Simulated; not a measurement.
# Zn2Fe4O8Co, PBE: a self-consistent calculation at fixed positions

Program: an electronic-structure code (development build), plane waves with its own PAW datasets. The cell is a crystal's, with a point defect. It was generated, and needn't be a real material.

## Input

Lengths are in Å, energies in eV and positions fractional. Keys for the starting density, mixing and convergence are left out.

```yaml
crystal:
  lattice:
    - [0.084792, 4.045199, 4.276167]
    - [4.275122, -0.011237, 4.372197]
    - [4.131711, 3.997817, 0.132175]
  atoms:
    - { symbol: Zn, position: [0.995836, 0.992987, 0.019497] }
    - { symbol: Zn, position: [0.254701, 0.254465, 0.248176] }
    - { symbol: Fe, position: [0.616551, 0.618034, 0.633418] }
    - { symbol: Fe, position: [0.129952, 0.613208, 0.627252] }
    - { symbol: Fe, position: [0.644653, 0.61795, 0.121878] }
    - { symbol: Fe, position: [0.622303, 0.124068, 0.631408] }
    - { symbol: O, position: [0.378641, 0.370586, 0.37143] }
    - { symbol: O, position: [0.36696, 0.893608, 0.863384] }
    - { symbol: O, position: [0.369307, 0.381479, 0.864848] }
    - { symbol: O, position: [0.872934, 0.360809, 0.885577] }
    - { symbol: O, position: [0.881166, 0.366004, 0.376338] }
    - { symbol: O, position: [0.862731, 0.875239, 0.883517] }
    - { symbol: O, position: [0.380188, 0.867711, 0.374703] }
    - { symbol: O, position: [0.890859, 0.857738, 0.378658] }
    - { symbol: Co, position: [0.198849, 0.633399, 0.97786] }
kpoints:
  mp_grid: { grid: [4, 4, 4], shift: [0.5, 0.0, 0.0] }
magnetization:
  spin_polarized: false
scf:
  occupations: { method: fermi_dirac }
  lower_state_search: "off"
hamiltonian:
  pseudopotentials: { kind: paw }
  xc: pbe
basis:
  ecutwfc: 420
```

## Result

- Free energy: -34210.6361 eV per cell, -2280.7091 eV per atom (its zero depends on the PAW datasets)
- Energy extrapolated to zero smearing: -34210.2801 eV per cell
- Valence electrons: 153
- k-points at the start of the run: 32
- Spin: not polarised

Electrons near each atom are the smooth valence density's integral over a sphere (radii in Å: Zn 1.40, Fe 1.40, O 0.95, Co 1.39). The spheres may overlap, only waves up to 11 Å⁻¹ are summed, and the values aren't ionic charges.

| Atom | Electrons |
|---|---|
| Zn 1 | 13.95 |
| Zn 2 | 13.63 |
| Fe 3 | 16.03 |
| Fe 4 | 16.14 |
| Fe 5 | 15.91 |
| Fe 6 | 15.89 |
| O 7 | 5.70 |
| O 8 | 5.73 |
| O 9 | 6.00 |
| O 10 | 5.68 |
| O 11 | 5.70 |
| O 12 | 5.73 |
| O 13 | 5.65 |
| O 14 | 5.76 |
| Co 15 | 19.15 |

Long-wave Fourier components of the smooth valence density, as its integral over the cell times exp(-iG·r), in electrons:

| h k l | d, Å | Re | Im |
|---|---|---|---|
| 0 1 0 | 4.879 | -20.7 | 18.9 |
| 1 1 1 | 4.860 | -4.36 | 4.70 |
| 1 0 0 | 4.739 | -4.24 | -4.75 |
| 0 0 1 | 4.665 | 6.50 | 11.2 |
| 1 1 0 | 4.253 | 6.39 | 13.8 |
| 0 1 1 | 4.156 | -9.83 | 8.59 |
| 1 0 1 | 4.027 | 8.47 | -13.4 |
| 1 2 1 | 3.057 | 4.82 | -5.91 |
| 2 1 1 | 2.938 | 28.9 | -5.21 |
| 1 -1 0 | 2.913 | 4.86 | 4.06 |
| 0 1 -1 | 2.911 | 9.29 | 11.3 |
| 1 0 -1 | 2.895 | 18.6 | -6.42 |
| 1 1 2 | 2.871 | 19.2 | 10.2 |
| 2 2 1 | 2.588 | 17.4 | -10.8 |

This state isn't known to be the ground state.
